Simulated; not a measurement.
# O4Ba2Zr, a composed functional: a self-consistent calculation at fixed positions

Program: an electronic-structure code (development build), plane waves with its own PAW datasets. The cell is strained, with displaced atoms. It was generated, and needn't be a real material.

## Input

Lengths are in Å, energies in eV and positions fractional. Keys for the starting density, mixing and convergence are left out.

```yaml
crystal:
  lattice:
    - [0.016638, 4.221528, 0.007698]
    - [4.243178, 0.016638, -0.00595]
    - [2.139522, 2.106645, -6.832718]
  atoms:
    - { symbol: O, position: [0.098065, 0.178409, 0.733498] }
    - { symbol: O, position: [0.780725, 0.822843, 0.388199] }
    - { symbol: Ba, position: [0.360372, 0.345427, 0.269525] }
    - { symbol: Ba, position: [0.661256, 0.593131, 0.695788] }
    - { symbol: Zr, position: [0.976689, 0.952862, 0.009982] }
    - { symbol: O, position: [0.493614, 0.000147, 0.982047] }
    - { symbol: O, position: [0.985398, 0.506467, 0.970178] }
kpoints:
  mp_grid: { grid: [5, 5, 3], shift: [0.5, 0.5, 0.0] }
magnetization:
  spin_polarized: false
scf:
  occupations: { method: fermi_dirac }
  lower_state_search: "off"
hamiltonian:
  pseudopotentials: { kind: paw }
  xc:
    exchange: { pbe: { weight: 1.0, kappa: 0.522, mu: 0.1818 } }
    correlation: pbe
total_charge: 1
basis:
  ecutwfc: 420
```

## Result

- Free energy: -18236.3578 eV per cell, -2605.1940 eV per atom (its zero depends on the PAW datasets)
- Energy extrapolated to zero smearing: -18236.2655 eV per cell
- Valence electrons: 55
- k-points at the start of the run: 38
- Spin: not polarised

Electrons near each atom are the smooth valence density's integral over a sphere (radii in Å: O 0.95, Ba 1.40, Zr 1.40). The spheres may overlap, only waves up to 11 Å⁻¹ are summed, and the values aren't ionic charges.

| Atom | Electrons |
|---|---|
| O 1 | 5.58 |
| O 2 | 5.54 |
| Ba 3 | 7.30 |
| Ba 4 | 7.50 |
| Zr 5 | 10.46 |
| O 6 | 5.64 |
| O 7 | 5.64 |

Long-wave Fourier components of the smooth valence density, as its integral over the cell times exp(-iG·r), in electrons:

| h k l | d, Å | Re | Im |
|---|---|---|---|
| 0 0 1 | 6.833 | 12.9 | 2.84 |
| 0 1 1 | 4.056 | 7.94 | -2.46 |
| 0 1 0 | 4.049 | 4.50 | 1.08 |
| 1 0 0 | 4.038 | 6.59 | 4.00 |
| 1 0 1 | 4.029 | 5.65 | 0.91 |
| 0 0 2 | 3.417 | 4.49 | 4.25 |
| 0 1 2 | 3.109 | 5.98 | 9.71 |
| 1 0 -1 | 3.102 | 5.94 | -6.36 |
| 0 1 -1 | 3.101 | 3.35 | -0.21 |
| 1 0 2 | 3.091 | 3.55 | 5.39 |
| 1 1 1 | 3.005 | 12.3 | 2.00 |
| 1 -1 0 | 2.981 | 11.6 | -0.05 |
| 1 1 0 | 2.751 | -8.64 | 0.12 |
| 1 1 2 | 2.750 | -7.89 | -0.38 |

This state isn't known to be the ground state.
